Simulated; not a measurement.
# Mg2In4S8, PBE: a self-consistent calculation at fixed positions

Program: an electronic-structure code (development build), plane waves with its own PAW datasets. The cell is strained, with displaced atoms. It was generated, and needn't be a real material.

## Input

Lengths are in Å, energies in eV and positions fractional. Keys for the starting density, mixing and convergence are left out.

```yaml
crystal:
  lattice:
    - [-0.031069, 5.273507, 5.072034]
    - [5.029316, 0.111249, 4.929716]
    - [5.262003, 5.363876, -0.121438]
  atoms:
    - { symbol: Mg, position: [0.035558, 0.988317, 0.057885] }
    - { symbol: Mg, position: [0.203506, 0.274107, 0.217572] }
    - { symbol: In, position: [0.674814, 0.618198, 0.576886] }
    - { symbol: In, position: [0.161572, 0.615446, 0.616183] }
    - { symbol: In, position: [0.595414, 0.614611, 0.120382] }
    - { symbol: In, position: [0.592563, 0.12405, 0.617538] }
    - { symbol: S, position: [0.432635, 0.347577, 0.347614] }
    - { symbol: S, position: [0.393146, 0.853073, 0.852149] }
    - { symbol: S, position: [0.393239, 0.389034, 0.85322] }
    - { symbol: S, position: [0.870378, 0.395614, 0.866224] }
    - { symbol: S, position: [0.883699, 0.401903, 0.341517] }
    - { symbol: S, position: [0.896945, 0.863985, 0.853846] }
    - { symbol: S, position: [0.403338, 0.858029, 0.405692] }
    - { symbol: S, position: [0.876918, 0.871561, 0.360922] }
kpoints:
  mp_grid: { grid: [3, 3, 3], shift: [0.5, 0.5, 0.0] }
magnetization:
  spin_polarized: false
scf:
  occupations: { method: fermi_dirac }
  lower_state_search: "off"
hamiltonian:
  pseudopotentials: { kind: paw }
  xc: pbe
basis:
  ecutwfc: 420
```

## Result

- Free energy: -33459.1346 eV per cell, -2389.9382 eV per atom (its zero depends on the PAW datasets)
- Energy extrapolated to zero smearing: -33459.1335 eV per cell
- Valence electrons: 120
- k-points at the start of the run: 14
- Spin: not polarised

Electrons near each atom are the smooth valence density's integral over a sphere (radii in Å: Mg 1.40, In 1.40, S 1.32). The spheres may overlap, only waves up to 11 Å⁻¹ are summed, and the values aren't ionic charges.

| Atom | Electrons |
|---|---|
| Mg 1 | 9.77 |
| Mg 2 | 9.69 |
| In 3 | 11.81 |
| In 4 | 11.54 |
| In 5 | 11.70 |
| In 6 | 11.61 |
| S 7 | 5.64 |
| S 8 | 5.56 |
| S 9 | 5.50 |
| S 10 | 5.46 |
| S 11 | 5.69 |
| S 12 | 5.29 |
| S 13 | 5.50 |
| S 14 | 5.74 |

Long-wave Fourier components of the smooth valence density, as its integral over the cell times exp(-iG·r), in electrons:

| h k l | d, Å | Re | Im |
|---|---|---|---|
| 0 0 1 | 6.129 | -8.56 | 1.38 |
| 1 0 0 | 5.992 | -7.84 | 4.74 |
| 1 1 1 | 5.934 | -5.58 | -12.1 |
| 0 1 0 | 5.770 | -10.9 | 8.04 |
| 1 0 1 | 5.260 | 5.20 | -9.11 |
| 0 1 1 | 5.153 | -1.08 | -2.66 |
| 1 1 0 | 5.056 | -0.24 | -2.11 |
| 1 1 2 | 3.755 | 11.6 | -7.40 |
| 1 0 -1 | 3.706 | 13.5 | -0.45 |
| 2 1 1 | 3.655 | 10.8 | 12.4 |
| 0 1 -1 | 3.635 | 13.8 | -2.50 |
| 1 -1 0 | 3.612 | 13.8 | -1.86 |
| 1 2 1 | 3.519 | 14.1 | -1.77 |
| 1 0 2 | 3.200 | 2.54 | 13.6 |

This state isn't known to be the ground state.
